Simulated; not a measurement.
# Te5SeCr2Ge2, r2SCAN with spin-orbit coupling: a self-consistent calculation at fixed positions

Program: an electronic-structure code (development build), plane waves with its own PAW datasets. The cell is a crystal's, with a point defect. It was generated, and needn't be a real material.

## Input

Lengths are in Å, energies in eV and positions fractional. Keys for the starting density, mixing and convergence are left out.

```yaml
crystal:
  lattice:
    - [6.780629, -0.008951, -0.048659]
    - [-3.398066, 5.845517, 0.004587]
    - [-3.441598, 1.928674, 6.716202]
  atoms:
    - { symbol: Te, position: [0.846716, 0.679117, 0.736855] }
    - { symbol: Te, position: [0.257337, 0.398001, 0.788018] }
    - { symbol: Te, position: [0.580711, 0.111287, 0.698252] }
    - { symbol: Te, position: [0.087938, 0.331664, 0.226697] }
    - { symbol: Se, position: [0.721253, 0.551751, 0.269702] }
    - { symbol: Te, position: [0.442987, 0.903524, 0.260962] }
    - { symbol: Cr, position: [0.316306, 0.682892, 0.906439] }
    - { symbol: Cr, position: [0.706803, 0.331285, 0.013819] }
    - { symbol: Ge, position: [0.081446, 0.989352, 0.164193] }
    - { symbol: Ge, position: [0.904944, 0.02268, 0.804125] }
kpoints:
  mp_grid: { grid: [3, 3, 3], shift: [0.0, 0.0, 0.0] }
magnetization:
  noncollinear: true
  spin_orbit: true
scf:
  occupations: { method: fermi_dirac }
hamiltonian:
  pseudopotentials: { kind: paw_fr }
  xc: r2scan
total_charge: -2
basis:
  ecutwfc: 500
```

## Result

- Free energy: -55731.6246 eV per cell, -5573.1625 eV per atom (its zero depends on the PAW datasets)
- Energy extrapolated to zero smearing: -55731.4545 eV per cell
- Valence electrons: 154
- k-points at the start of the run: 14
- Spin: spinor wavefunctions, with every site's spin moment under 0.01 μB

Electrons near each atom are the smooth valence density's integral over a sphere (radii in Å: Te 1.40, Se 1.40, Cr 1.40, Ge 1.40). The spheres may overlap, only waves up to 11 Å⁻¹ are summed, and the values aren't ionic charges.

| Atom | Electrons |
|---|---|
| Te 1 | 14.38 |
| Te 2 | 14.50 |
| Te 3 | 14.40 |
| Te 4 | 14.37 |
| Se 5 | 14.93 |
| Te 6 | 14.25 |
| Cr 7 | 13.38 |
| Cr 8 | 13.46 |
| Ge 9 | 13.10 |
| Ge 10 | 13.65 |

Long-wave Fourier components of the smooth valence density, as its integral over the cell times exp(-iG·r), in electrons:

| h k l | d, Å | Re | Im |
|---|---|---|---|
| 0 0 1 | 6.698 | 31.1 | 5.52 |
| 1 -1 -1 | 5.649 | 9.81 | 1.79 |
| 0 1 0 | 5.619 | -1.91 | -4.46 |
| 1 0 0 | 5.599 | 4.22 | 7.87 |
| 1 0 -1 | 5.095 | 13.2 | -4.36 |
| 1 -1 0 | 5.049 | -1.09 | 2.28 |
| 0 1 1 | 5.035 | -5.30 | -3.20 |
| 1 -1 -2 | 3.834 | 0.64 | -7.26 |
| 0 1 -1 | 3.821 | -3.90 | -5.27 |
| 1 0 1 | 3.783 | 1.45 | -7.65 |
| 2 -1 -1 | 3.390 | 8.53 | -8.89 |
| 1 -2 -1 | 3.381 | 17.8 | -2.83 |
| 1 1 0 | 3.373 | 2.09 | -7.40 |
| 0 0 2 | 3.349 | -57.7 | 3.15 |

A later search on this cell and these settings reached a state 328 meV per atom lower, so the state above isn't the ground state.
